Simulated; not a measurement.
# MnBr2, revPBE +U: a self-consistent calculation at fixed positions

Program: an electronic-structure code (development build), plane waves with its own PAW datasets. The cell is a known structure type with other elements put in, at an estimated volume. It was generated, and needn't be a real material.

## Input

Lengths are in Å, energies in eV and positions fractional. Keys for the starting density, mixing and convergence are left out.

```yaml
crystal:
  lattice:
    - [3.753289, 0.0, 0.0]
    - [-1.876645, 3.250448, 0.0]
    - [0.0, 0.0, 6.153229]
  atoms:
    - { symbol: Mn, position: [0.0, 0.0, 0.0] }
    - { symbol: Br, position: [0.33333, 0.66667, 0.25] }
    - { symbol: Br, position: [0.66667, 0.33333, 0.75] }
kpoints:
  mp_grid: { grid: [6, 6, 3], shift: [0.0, 0.0, 0.5] }
magnetization:
  spin_polarized: false
scf:
  occupations: { method: fermi_dirac, width: 0.0352 }
  lower_state_search: "off"
hamiltonian:
  pseudopotentials: { kind: paw }
  xc: revpbe
  hubbard:
    projectors: all-electron-ortho-atomic
    sites: [{ species: Mn, l: d, u_eff: 1.66 }]
basis:
  ecutwfc: 420
```

## Result

- Free energy: -9476.1293 eV per cell, -3158.7098 eV per atom (its zero depends on the PAW datasets)
- Energy extrapolated to zero smearing: -9476.1110 eV per cell
- Valence electrons: 29
- k-points at the start of the run: 17
- Spin: not polarised

Electrons near each atom are the smooth valence density's integral over a sphere (radii in Å: Mn 1.40, Br 1.40). The spheres may overlap, only waves up to 11 Å⁻¹ are summed, and the values aren't ionic charges.

| Atom | Electrons |
|---|---|
| Mn 1 | 14.05 |
| Br 2 | 6.07 |
| Br 3 | 6.07 |

Eigenvalues of the Hubbard occupation matrices (for one spin):

- Mn 1 3d: 0.19 0.19 0.60 0.95 0.95

Long-wave Fourier components of the smooth valence density, as its integral over the cell times exp(-iG·r), in electrons:

| h k l | d, Å | Re | Im |
|---|---|---|---|
| 0 0 1 | 6.153 | 13.5 | 0.00 |
| 0 1 0 | 3.250 | 7.57 | 0.00 |
| 1 0 0 | 3.250 | 7.57 | 0.00 |
| 1 -1 0 | 3.250 | 7.57 | 0.00 |
| 0 0 2 | 3.077 | 4.59 | 0.00 |
| 0 1 1 | 2.874 | 14.6 | 0.00 |
| 0 1 -1 | 2.874 | 5.56 | 0.00 |
| 1 0 1 | 2.874 | 5.56 | 0.00 |
| 1 0 -1 | 2.874 | 14.6 | 0.00 |
| 1 -1 1 | 2.874 | 14.6 | 0.00 |
| 1 -1 -1 | 2.874 | 5.56 | 0.00 |
| 0 1 2 | 2.234 | 9.62 | 0.00 |
| 0 1 -2 | 2.234 | 9.67 | 0.00 |
| 1 0 2 | 2.234 | 9.67 | 0.00 |

This state isn't known to be the ground state.
